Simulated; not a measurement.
# TeRb2Br6, r2SCAN with spin-orbit coupling: a self-consistent calculation at fixed positions

Program: an electronic-structure code (development build), plane waves with its own PAW datasets. The cell is a known structure type with other elements put in, at an estimated volume. It was generated, and needn't be a real material.

## Input

Lengths are in Å, energies in eV and positions fractional. Keys for the starting density, mixing and convergence are left out.

```yaml
crystal:
  lattice:
    - [0.0, 5.266476, 5.266476]
    - [5.266476, 0.0, 5.266476]
    - [5.266476, 5.266476, 0.0]
  atoms:
    - { symbol: Te, position: [0.0, 0.0, 0.0] }
    - { symbol: Rb, position: [0.25, 0.25, 0.25] }
    - { symbol: Rb, position: [0.75, 0.75, 0.75] }
    - { symbol: Br, position: [0.755, 0.245, 0.245] }
    - { symbol: Br, position: [0.245, 0.755, 0.245] }
    - { symbol: Br, position: [0.245, 0.755, 0.755] }
    - { symbol: Br, position: [0.755, 0.245, 0.755] }
    - { symbol: Br, position: [0.245, 0.245, 0.755] }
    - { symbol: Br, position: [0.755, 0.755, 0.245] }
kpoints:
  mp_grid: { grid: [3, 3, 3], shift: [0.0, 0.0, 0.0] }
magnetization:
  noncollinear: true
  spin_orbit: true
scf:
  occupations: { method: gaussian, width: 0.297 }
hamiltonian:
  pseudopotentials: { kind: paw_fr }
  xc: r2scan
basis:
  ecutwfc: 500
```

## Result

- Free energy: -30277.9744 eV per cell, -3364.2194 eV per atom (its zero depends on the PAW datasets)
- Energy extrapolated to zero smearing: -30277.9744 eV per cell
- Valence electrons: 76
- k-points at the start of the run: 4
- Spin: spinor wavefunctions, with every site's spin moment under 0.01 μB

Electrons near each atom are the smooth valence density's integral over a sphere (radii in Å: Te 1.40, Rb 1.40, Br 1.40). The spheres may overlap, only waves up to 11 Å⁻¹ are summed, and the values aren't ionic charges.

| Atom | Electrons |
|---|---|
| Te 1 | 14.06 |
| Rb 2 | 7.45 |
| Rb 3 | 7.45 |
| Br 4 | 6.14 |
| Br 5 | 6.14 |
| Br 6 | 6.14 |
| Br 7 | 6.14 |
| Br 8 | 6.14 |
| Br 9 | 6.14 |

Long-wave Fourier components of the smooth valence density, as its integral over the cell times exp(-iG·r), in electrons:

| h k l | d, Å | Re | Im |
|---|---|---|---|
| 0 0 1 | 6.081 | 14.6 | 0.00 |
| 0 1 0 | 6.081 | 14.6 | 0.00 |
| 1 0 0 | 6.081 | 14.6 | 0.00 |
| 1 1 1 | 6.081 | 14.6 | 0.00 |
| 0 1 1 | 5.266 | 10.2 | 0.00 |
| 1 0 1 | 5.266 | 10.2 | 0.00 |
| 1 1 0 | 5.266 | 10.2 | 0.00 |
| 0 1 -1 | 3.724 | 13.2 | 0.00 |
| 1 0 -1 | 3.724 | 13.2 | 0.00 |
| 1 1 2 | 3.724 | 13.2 | 0.00 |
| 1 2 1 | 3.724 | 13.2 | 0.00 |
| 1 -1 0 | 3.724 | 13.2 | 0.00 |
| 2 1 1 | 3.724 | 13.2 | 0.00 |
| 0 1 2 | 3.176 | 9.45 | 0.00 |

This state isn't known to be the ground state.
